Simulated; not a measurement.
# TlMg2, a composed functional: a self-consistent calculation at fixed positions

Program: an electronic-structure code (development build), plane waves with its own PAW datasets. The cell is a known structure type with other elements put in, at an estimated volume. It was generated, and needn't be a real material.

## Input

Lengths are in Å, energies in eV and positions fractional. Keys for the starting density, mixing and convergence are left out.

```yaml
crystal:
  lattice:
    - [0.0, 2.993278, 2.993278]
    - [2.993278, 0.0, 2.993278]
    - [2.993278, 2.993278, 0.0]
  atoms:
    - { symbol: Tl, position: [0.0, 0.0, 0.0] }
    - { symbol: Mg, position: [0.25, 0.25, 0.25] }
    - { symbol: Mg, position: [0.75, 0.75, 0.75] }
kpoints:
  mp_grid: { grid: [5, 5, 5], shift: [0.0, 0.0, 0.0] }
magnetization:
  spin_polarized: false
scf:
  occupations: { method: fermi_dirac }
  lower_state_search: "off"
hamiltonian:
  pseudopotentials: { kind: paw }
  xc: { exchange: pbe, correlation: pbe }
basis:
  ecutwfc: 420
```

## Result

- Free energy: -15289.7726 eV per cell, -5096.5909 eV per atom (its zero depends on the PAW datasets)
- Energy extrapolated to zero smearing: -15289.7548 eV per cell
- Valence electrons: 33
- k-points at the start of the run: 10
- Spin: not polarised

Electrons near each atom are the smooth valence density's integral over a sphere (radii in Å: Tl 1.40, Mg 1.40). The spheres may overlap, only waves up to 11 Å⁻¹ are summed, and the values aren't ionic charges.

| Atom | Electrons |
|---|---|
| Tl 1 | 11.93 |
| Mg 2 | 9.43 |
| Mg 3 | 9.43 |

Long-wave Fourier components of the smooth valence density, as its integral over the cell times exp(-iG·r), in electrons:

| h k l | d, Å | Re | Im |
|---|---|---|---|
| 0 0 1 | 3.456 | 7.96 | 0.00 |
| 0 1 0 | 3.456 | 7.96 | 0.00 |
| 1 0 0 | 3.456 | 7.96 | 0.00 |
| 1 1 1 | 3.456 | 7.96 | 0.00 |
| 0 1 1 | 2.993 | -7.30 | 0.00 |
| 1 0 1 | 2.993 | -7.30 | 0.00 |
| 1 1 0 | 2.993 | -7.30 | 0.00 |
| 0 1 -1 | 2.117 | 16.0 | 0.00 |
| 1 0 -1 | 2.117 | 16.0 | 0.00 |
| 1 1 2 | 2.117 | 16.0 | 0.00 |
| 1 2 1 | 2.117 | 16.0 | 0.00 |
| 1 -1 0 | 2.117 | 16.0 | 0.00 |
| 2 1 1 | 2.117 | 16.0 | 0.00 |
| 0 1 2 | 1.805 | 2.91 | 0.00 |

This state isn't known to be the ground state.
